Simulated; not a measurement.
# C2O4, PBE: a self-consistent calculation at fixed positions

Program: an electronic-structure code (development build), plane waves with its own PAW datasets. The cell is a known structure type with other elements put in, then strained and with its atoms displaced. It was generated, and needn't be a real material.

## Input

Lengths are in Å, energies in eV and positions fractional. Keys for the starting density, mixing and convergence are left out.

```yaml
crystal:
  lattice:
    - [4.094053, -0.027341, 0.021477]
    - [-0.027341, 4.235022, 0.014711]
    - [0.013839, 0.009479, 2.687285]
  atoms:
    - { symbol: C, position: [0.969214, 0.987191, 0.075153] }
    - { symbol: C, position: [0.494109, 0.473429, 0.600493] }
    - { symbol: O, position: [0.253424, 0.303053, 0.985648] }
    - { symbol: O, position: [0.210356, 0.842751, 0.5467] }
    - { symbol: O, position: [0.70742, 0.747881, 0.969787] }
    - { symbol: O, position: [0.816334, 0.198676, 0.53878] }
kpoints:
  mp_grid: { grid: [5, 4, 7], shift: [0.5, 0.5, 0.0] }
magnetization:
  spin_polarized: false
scf:
  occupations: { method: gaussian, width: 0.0623 }
  lower_state_search: "off"
hamiltonian:
  pseudopotentials: { kind: paw }
  xc: pbe
total_charge: 1
basis:
  ecutwfc: 420
```

## Result

- Free energy: -2760.5727 eV per cell, -460.0955 eV per atom (its zero depends on the PAW datasets)
- Energy extrapolated to zero smearing: -2760.5685 eV per cell
- Valence electrons: 31
- k-points at the start of the run: 70
- Spin: not polarised

Electrons near each atom are the smooth valence density's integral over a sphere (radii in Å: C 1.06, O 0.95). The spheres may overlap, only waves up to 11 Å⁻¹ are summed, and the values aren't ionic charges.

| Atom | Electrons |
|---|---|
| C 1 | 3.69 |
| C 2 | 3.20 |
| O 3 | 5.43 |
| O 4 | 5.34 |
| O 5 | 5.50 |
| O 6 | 5.44 |

Long-wave Fourier components of the smooth valence density, as its integral over the cell times exp(-iG·r), in electrons:

| h k l | d, Å | Re | Im |
|---|---|---|---|
| 0 1 0 | 4.235 | 2.65 | -0.48 |
| 1 0 0 | 4.094 | 1.75 | -0.05 |
| 1 -1 0 | 2.963 | 5.80 | 2.06 |
| 1 1 0 | 2.924 | 3.61 | -0.59 |
| 0 0 1 | 2.687 | 0.34 | 3.34 |
| 0 1 1 | 2.276 | -2.00 | 0.32 |
| 0 1 -1 | 2.262 | -1.62 | 1.39 |
| 1 0 1 | 2.257 | -0.92 | -0.62 |
| 1 0 -1 | 2.236 | -0.97 | 1.02 |
| 0 2 0 | 2.117 | -7.08 | 3.39 |
| 2 0 0 | 2.047 | -8.15 | -0.14 |
| 1 -1 1 | 1.993 | 9.57 | 1.66 |
| 1 1 1 | 1.991 | -10.4 | 2.31 |
| 1 -1 -1 | 1.988 | 9.44 | 2.18 |

This state isn't known to be the ground state.
